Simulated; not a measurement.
# F12Bi2Ag, PBE: a self-consistent calculation at fixed positions

Program: an electronic-structure code (development build), plane waves with its own PAW datasets. The cell is strained, with displaced atoms. It was generated, and needn't be a real material.

## Input

Lengths are in Å, energies in eV and positions fractional. Keys for the starting density, mixing and convergence are left out.

```yaml
crystal:
  lattice:
    - [5.432971, 0.02401, 0.048526]
    - [2.470856, 5.323332, -0.033121]
    - [0.264538, 2.313898, 8.670352]
  atoms:
    - { symbol: F, position: [0.302638, 0.252791, 0.222416] }
    - { symbol: F, position: [0.67358, 0.753562, 0.771562] }
    - { symbol: F, position: [0.121366, 0.787738, 0.271651] }
    - { symbol: F, position: [0.848326, 0.233949, 0.713814] }
    - { symbol: F, position: [0.691009, 0.766094, 0.126077] }
    - { symbol: F, position: [0.300649, 0.265104, 0.861238] }
    - { symbol: F, position: [0.787728, 0.23715, 0.373692] }
    - { symbol: F, position: [0.226599, 0.784468, 0.621139] }
    - { symbol: Bi, position: [0.730732, 0.020536, 0.227234] }
    - { symbol: Bi, position: [0.267315, 0.97101, 0.773983] }
    - { symbol: F, position: [0.65737, 0.783656, 0.425337] }
    - { symbol: F, position: [0.319451, 0.225052, 0.568298] }
    - { symbol: F, position: [0.830852, 0.242945, 0.056695] }
    - { symbol: F, position: [0.211006, 0.74957, 0.956491] }
    - { symbol: Ag, position: [0.493572, 0.502282, 0.493245] }
kpoints:
  mp_grid: { grid: [4, 4, 2], shift: [0.5, 0.5, 0.5] }
magnetization:
  spin_polarized: false
scf:
  occupations: { method: fermi_dirac }
  lower_state_search: "off"
hamiltonian:
  pseudopotentials: { kind: paw }
  xc: pbe
basis:
  ecutwfc: 420
```

## Result

- Free energy: -42075.1508 eV per cell, -2805.0101 eV per atom (its zero depends on the PAW datasets)
- Energy extrapolated to zero smearing: -42075.0758 eV per cell
- Valence electrons: 133
- k-points at the start of the run: 16
- Spin: not polarised

Electrons near each atom are the smooth valence density's integral over a sphere (radii in Å: F 0.96, Bi 1.40, Ag 1.40). The spheres may overlap, only waves up to 11 Å⁻¹ are summed, and the values aren't ionic charges.

| Atom | Electrons |
|---|---|
| F 1 | 6.58 |
| F 2 | 6.63 |
| F 3 | 6.69 |
| F 4 | 6.61 |
| F 5 | 6.64 |
| F 6 | 6.58 |
| F 7 | 6.64 |
| F 8 | 6.69 |
| Bi 9 | 13.06 |
| Bi 10 | 13.02 |
| F 11 | 6.66 |
| F 12 | 6.64 |
| F 13 | 6.64 |
| F 14 | 6.66 |
| Ag 15 | 17.72 |

Long-wave Fourier components of the smooth valence density, as its integral over the cell times exp(-iG·r), in electrons:

| h k l | d, Å | Re | Im |
|---|---|---|---|
| 0 0 1 | 8.691 | -14.0 | -1.40 |
| 0 1 0 | 5.147 | 12.9 | 0.39 |
| 0 1 1 | 5.006 | 13.9 | 0.19 |
| 1 0 0 | 4.906 | -18.4 | -1.51 |
| 1 1 0 | 4.695 | 15.9 | -2.34 |
| 1 1 1 | 4.433 | 11.3 | 0.47 |
| 1 0 -1 | 4.410 | -7.30 | 1.52 |
| 0 0 2 | 4.346 | -11.3 | -0.73 |
| 1 0 1 | 4.146 | 41.9 | -1.56 |
| 0 1 -1 | 4.014 | 15.3 | 1.52 |
| 1 1 -1 | 3.883 | -36.3 | 0.57 |
| 0 1 2 | 3.819 | -33.6 | -1.92 |
| 1 1 2 | 3.473 | 18.3 | -0.30 |
| 1 0 -2 | 3.375 | -16.7 | 0.78 |

This state isn't known to be the ground state.
